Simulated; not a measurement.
# ReTmO6Ba2, PBE: a self-consistent calculation at fixed positions

Program: an electronic-structure code (development build), plane waves with its own PAW datasets. The cell matches entry 1534226 of the Crystallography Open Database, at 1.018 times its volume per atom.

## Input

Lengths are in Å, energies in eV and positions fractional. Keys for the starting density, mixing and convergence are left out.

```yaml
crystal:
  lattice:
    - [0.0, 4.196166, 4.196166]
    - [4.196166, 0.0, 4.196166]
    - [4.196166, 4.196166, 0.0]
  atoms:
    - { symbol: Re, position: [0.0, 0.0, 0.0] }
    - { symbol: Tm, position: [0.5, 0.5, 0.5] }
    - { symbol: O, position: [0.75, 0.25, 0.25] }
    - { symbol: O, position: [0.25, 0.75, 0.25] }
    - { symbol: O, position: [0.25, 0.75, 0.75] }
    - { symbol: O, position: [0.75, 0.25, 0.75] }
    - { symbol: O, position: [0.25, 0.25, 0.75] }
    - { symbol: O, position: [0.75, 0.75, 0.25] }
    - { symbol: Ba, position: [0.25, 0.25, 0.25] }
    - { symbol: Ba, position: [0.75, 0.75, 0.75] }
kpoints:
  mp_grid: { grid: [4, 4, 4], shift: [0.0, 0.0, 0.0] }
magnetization:
  spin_polarized: false
scf:
  occupations: { method: fermi_dirac }
  lower_state_search: "off"
hamiltonian:
  pseudopotentials: { kind: paw }
  xc: pbe
basis:
  ecutwfc: 420
```

## Result

- Free energy: -39092.3541 eV per cell, -3909.2354 eV per atom (its zero depends on the PAW datasets)
- Energy extrapolated to zero smearing: -39092.1632 eV per cell
- Valence electrons: 94
- k-points at the start of the run: 8
- Spin: not polarised

Electrons near each atom are the smooth valence density's integral over a sphere (radii in Å: Re 1.40, Tm 1.40, O 0.95, Ba 1.40). The spheres may overlap, only waves up to 11 Å⁻¹ are summed, and the values aren't ionic charges.

| Atom | Electrons |
|---|---|
| Re 1 | 13.57 |
| Tm 2 | 21.58 |
| O 3 | 5.67 |
| O 4 | 5.67 |
| O 5 | 5.67 |
| O 6 | 5.67 |
| O 7 | 5.67 |
| O 8 | 5.67 |
| Ba 9 | 7.34 |
| Ba 10 | 7.34 |

Long-wave Fourier components of the smooth valence density, as its integral over the cell times exp(-iG·r), in electrons:

| h k l | d, Å | Re | Im |
|---|---|---|---|
| 0 0 1 | 4.845 | -7.93 | 0.00 |
| 0 1 0 | 4.845 | -7.93 | 0.00 |
| 1 0 0 | 4.845 | -7.93 | 0.00 |
| 1 1 1 | 4.845 | -7.93 | 0.00 |
| 0 1 1 | 4.196 | 28.5 | 0.00 |
| 1 0 1 | 4.196 | 28.5 | 0.00 |
| 1 1 0 | 4.196 | 28.5 | 0.00 |
| 0 1 -1 | 2.967 | 21.3 | 0.00 |
| 1 0 -1 | 2.967 | 21.3 | 0.00 |
| 1 1 2 | 2.967 | 21.3 | 0.00 |
| 1 2 1 | 2.967 | 21.3 | 0.00 |
| 1 -1 0 | 2.967 | 21.3 | 0.00 |
| 2 1 1 | 2.967 | 21.3 | 0.00 |
| 0 1 2 | 2.530 | -7.52 | 0.00 |

This state isn't known to be the ground state.
